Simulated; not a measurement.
# Ag4Na2, a composed functional: a self-consistent calculation at fixed positions

Program: an electronic-structure code (development build), plane waves with its own PAW datasets. The cell matches entry 1509675 of the Crystallography Open Database, at 1.038 times its volume per atom.

## Input

Lengths are in Å, energies in eV and positions fractional. Keys for the starting density, mixing and convergence are left out.

```yaml
crystal:
  lattice:
    - [0.0, 4.010667, 4.010667]
    - [4.010667, 0.0, 4.010667]
    - [4.010667, 4.010667, 0.0]
  atoms:
    - { symbol: Ag, position: [0.625, 0.625, 0.625] }
    - { symbol: Ag, position: [0.125, 0.625, 0.625] }
    - { symbol: Ag, position: [0.625, 0.625, 0.125] }
    - { symbol: Ag, position: [0.625, 0.125, 0.625] }
    - { symbol: Na, position: [0.0, 0.0, 0.0] }
    - { symbol: Na, position: [0.25, 0.25, 0.25] }
kpoints:
  mp_grid: { grid: [2, 2, 2], shift: [0, 0, 0] }
magnetization:
  spin_polarized: false
scf:
  occupations: { method: fermi_dirac }
hamiltonian:
  pseudopotentials: { kind: paw }
  xc: { preset: r2scan0, exx: 0.062 }
basis:
  ecutwfc: 500
```

## Result

The hybrid ran on the mesh above. Its free energy and density were then corrected to a 4×4×4 mesh, by adding the change that an r2SCAN run showed between the two meshes.

- Free energy: -33392.6522 eV per cell, -5565.4420 eV per atom (its zero depends on the PAW datasets)
- Valence electrons: 94
- k-points at the start of the run: 3
- Spin: not polarised

Electrons near each atom are the smooth valence density's integral over a sphere (radii in Å: Ag 1.40, Na 1.40). The spheres may overlap, only waves up to 11 Å⁻¹ are summed, and the values aren't ionic charges.

| Atom | Electrons |
|---|---|
| Ag 1 | 18.09 |
| Ag 2 | 18.09 |
| Ag 3 | 18.09 |
| Ag 4 | 18.09 |
| Na 5 | 8.26 |
| Na 6 | 8.26 |

Long-wave Fourier components of the smooth valence density, as its integral over the cell times exp(-iG·r), in electrons:

| h k l | d, Å | Re | Im |
|---|---|---|---|
| 0 0 1 | 4.631 | -14.8 | 14.8 |
| 0 1 0 | 4.631 | -14.8 | 14.8 |
| 1 0 0 | 4.631 | -14.8 | 14.8 |
| 1 1 1 | 4.631 | -14.8 | -14.8 |
| 0 1 -1 | 2.836 | 13.0 | 0.00 |
| 1 0 -1 | 2.836 | 13.0 | 0.00 |
| 1 1 2 | 2.836 | 13.0 | 0.00 |
| 1 2 1 | 2.836 | 13.0 | 0.00 |
| 1 -1 0 | 2.836 | 13.0 | 0.00 |
| 2 1 1 | 2.836 | 13.0 | 0.00 |
| 0 1 2 | 2.418 | 20.9 | 20.9 |
| 0 2 1 | 2.418 | 20.9 | 20.9 |
| 1 0 2 | 2.418 | 20.9 | 20.9 |
| 1 1 -1 | 2.418 | 20.9 | -20.9 |

This state isn't known to be the ground state.
